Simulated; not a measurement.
# ZnZr, PBE: a self-consistent calculation at fixed positions

Program: an electronic-structure code (development build), plane waves with its own PAW datasets. The cell is a known structure type with other elements put in, then strained and with its atoms displaced. It was generated, and needn't be a real material.

## Input

Lengths are in Å, energies in eV and positions fractional. Keys for the starting density, mixing and convergence are left out.

```yaml
crystal:
  lattice:
    - [2.880535, -0.001275, 0.000845]
    - [-0.001275, 2.884193, -0.000798]
    - [0.00112, -0.001057, 3.815131]
  atoms:
    - { symbol: Zn, position: [0.022496, 0.983404, 0.960658] }
    - { symbol: Zr, position: [0.509694, 0.486304, 0.520239] }
kpoints:
  mp_grid: { grid: [6, 6, 5], shift: [0.0, 0.5, 0.0] }
magnetization:
  spin_polarized: false
scf:
  occupations: { method: fermi_dirac }
  lower_state_search: "off"
hamiltonian:
  pseudopotentials: { kind: paw }
  xc: pbe
basis:
  ecutwfc: 420
```

## Result

- Free energy: -7502.8302 eV per cell, -3751.4151 eV per atom (its zero depends on the PAW datasets)
- Energy extrapolated to zero smearing: -7502.8068 eV per cell
- Valence electrons: 24
- k-points at the start of the run: 90
- Spin: not polarised

Electrons near each atom are the smooth valence density's integral over a sphere (radii in Å: Zn 1.40, Zr 1.40). The spheres may overlap, only waves up to 11 Å⁻¹ are summed, and the values aren't ionic charges.

| Atom | Electrons |
|---|---|
| Zn 1 | 11.72 |
| Zr 2 | 10.38 |

Long-wave Fourier components of the smooth valence density, as its integral over the cell times exp(-iG·r), in electrons:

| h k l | d, Å | Re | Im |
|---|---|---|---|
| 0 0 1 | 3.815 | 1.66 | 3.34 |
| 0 1 0 | 2.884 | 2.61 | 0.38 |
| 1 0 0 | 2.881 | 2.54 | -0.83 |
| 0 1 -1 | 2.301 | 11.0 | -0.17 |
| 0 1 1 | 2.300 | 10.7 | 2.29 |
| 1 0 1 | 2.300 | 11.0 | 0.00 |
| 1 0 -1 | 2.298 | 10.6 | -2.42 |
| 1 -1 0 | 2.039 | 9.43 | -2.04 |
| 1 1 0 | 2.037 | 9.65 | -0.16 |
| 0 0 2 | 1.908 | 8.17 | 2.12 |
| 1 -1 1 | 1.799 | 3.32 | 0.67 |
| 1 -1 -1 | 1.798 | 2.55 | -2.64 |
| 1 1 1 | 1.797 | 3.12 | 1.43 |
| 1 1 -1 | 1.797 | 3.03 | -1.96 |

This state isn't known to be the ground state.
